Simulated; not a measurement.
# CdBr, a composed functional: a self-consistent calculation at fixed positions

Program: an electronic-structure code (development build), plane waves with its own PAW datasets. The cell is a known structure type with other elements put in, at an estimated volume. It was generated, and needn't be a real material.

## Input

Lengths are in Å, energies in eV and positions fractional. Keys for the starting density, mixing and convergence are left out.

```yaml
crystal:
  lattice:
    - [0.0, 3.089966, 3.089966]
    - [3.089966, 0.0, 3.089966]
    - [3.089966, 3.089966, 0.0]
  atoms:
    - { symbol: Cd, position: [0.0, 0.0, 0.0] }
    - { symbol: Br, position: [0.5, 0.5, 0.5] }
kpoints:
  mp_grid: { grid: [3, 3, 3], shift: [0, 0, 0] }
magnetization:
  spin_polarized: false
scf:
  occupations: { method: fermi_dirac }
hamiltonian:
  pseudopotentials: { kind: paw }
  xc:
    exchange: pbe
    correlation: pbe
    exx: { coeff: 0.443, omega: 0.171 }
basis:
  ecutwfc: 420
```

## Result

The hybrid ran on the mesh above. Its free energy and density were then corrected to a 5×5×5 mesh, by adding the change that a PBE run showed between the two meshes.

- Free energy: -11047.9457 eV per cell, -5523.9729 eV per atom (its zero depends on the PAW datasets)
- Valence electrons: 27
- k-points at the start of the run: 4
- Spin: not polarised

Electrons near each atom are the smooth valence density's integral over a sphere (radii in Å: Cd 1.40, Br 1.40). The spheres may overlap, only waves up to 11 Å⁻¹ are summed, and the values aren't ionic charges.

| Atom | Electrons |
|---|---|
| Cd 1 | 18.51 |
| Br 2 | 6.06 |

Long-wave Fourier components of the smooth valence density, as its integral over the cell times exp(-iG·r), in electrons:

| h k l | d, Å | Re | Im |
|---|---|---|---|
| 0 0 1 | 3.568 | 11.1 | 0.00 |
| 0 1 0 | 3.568 | 11.1 | 0.00 |
| 1 0 0 | 3.568 | 11.1 | 0.00 |
| 1 1 1 | 3.568 | 11.1 | 0.00 |
| 0 1 1 | 3.090 | 16.8 | 0.00 |
| 1 0 1 | 3.090 | 16.8 | 0.00 |
| 1 1 0 | 3.090 | 16.8 | 0.00 |
| 0 1 -1 | 2.185 | 11.5 | 0.00 |
| 1 0 -1 | 2.185 | 11.5 | 0.00 |
| 1 1 2 | 2.185 | 11.5 | 0.00 |
| 1 -1 0 | 2.185 | 11.5 | 0.00 |
| 1 2 1 | 2.185 | 11.5 | 0.00 |
| 2 1 1 | 2.185 | 11.5 | 0.00 |
| 1 1 -1 | 1.863 | 8.09 | 0.00 |

This state isn't known to be the ground state.
